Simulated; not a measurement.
# B2Co3Hf, r2SCAN: a self-consistent calculation at fixed positions

Program: an electronic-structure code (development build), plane waves with its own PAW datasets. The cell is strained, with displaced atoms. It was generated, and needn't be a real material.

## Input

Lengths are in Å, energies in eV and positions fractional. Keys for the starting density, mixing and convergence are left out.

```yaml
crystal:
  lattice:
    - [2.337827, 4.105198, -0.004167]
    - [-2.462106, 4.176951, 0.060418]
    - [-0.040512, 0.020372, 3.073066]
  atoms:
    - { symbol: B, position: [0.391221, 0.33417, 0.016502] }
    - { symbol: B, position: [0.684382, 0.656554, 0.955783] }
    - { symbol: Co, position: [0.456467, 0.517009, 0.529399] }
    - { symbol: Co, position: [0.505951, 0.959836, 0.468165] }
    - { symbol: Co, position: [0.99859, 0.524034, 0.469047] }
    - { symbol: Hf, position: [0.035122, 0.99033, 0.927956] }
kpoints:
  mp_grid: { grid: [5, 4, 6], shift: [0.0, 0.0, 0.0] }
magnetization:
  spin_polarized: false
scf:
  occupations: { method: cold, width: 0.0413 }
  lower_state_search: "off"
hamiltonian:
  pseudopotentials: { kind: paw }
  xc: r2scan
basis:
  ecutwfc: 500
```

## Result

- Free energy: -31442.1295 eV per cell, -5240.3549 eV per atom (its zero depends on the PAW datasets)
- Energy extrapolated to zero smearing: -31442.1294 eV per cell
- Valence electrons: 83
- k-points at the start of the run: 62
- Spin: not polarised

Electrons near each atom are the smooth valence density's integral over a sphere (radii in Å: B 1.15, Co 1.39, Hf 1.40). The spheres may overlap, only waves up to 11 Å⁻¹ are summed, and the values aren't ionic charges.

| Atom | Electrons |
|---|---|
| B 1 | 3.25 |
| B 2 | 3.25 |
| Co 3 | 18.08 |
| Co 4 | 17.71 |
| Co 5 | 17.72 |
| Hf 6 | 24.10 |

Long-wave Fourier components of the smooth valence density, as its integral over the cell times exp(-iG·r), in electrons:

| h k l | d, Å | Re | Im |
|---|---|---|---|
| 0 1 0 | 4.205 | 3.88 | 8.59 |
| 1 1 0 | 4.139 | 4.84 | -1.64 |
| 1 0 0 | 4.098 | 3.90 | -7.17 |
| 0 0 1 | 3.072 | -19.1 | 5.34 |
| 0 1 1 | 2.516 | 23.9 | -0.50 |
| 1 1 1 | 2.482 | 24.4 | 9.80 |
| 1 0 -1 | 2.477 | 20.9 | -4.62 |
| 1 1 -1 | 2.452 | 22.5 | -15.7 |
| 0 1 -1 | 2.446 | 23.6 | -9.13 |
| 1 0 1 | 2.439 | 24.3 | 4.14 |
| 1 2 0 | 2.423 | 5.96 | -10.8 |
| 1 -1 0 | 2.398 | 4.42 | 0.93 |
| 2 1 0 | 2.362 | 4.79 | -7.44 |
| 0 2 0 | 2.103 | 40.1 | 1.34 |

This state isn't known to be the ground state.
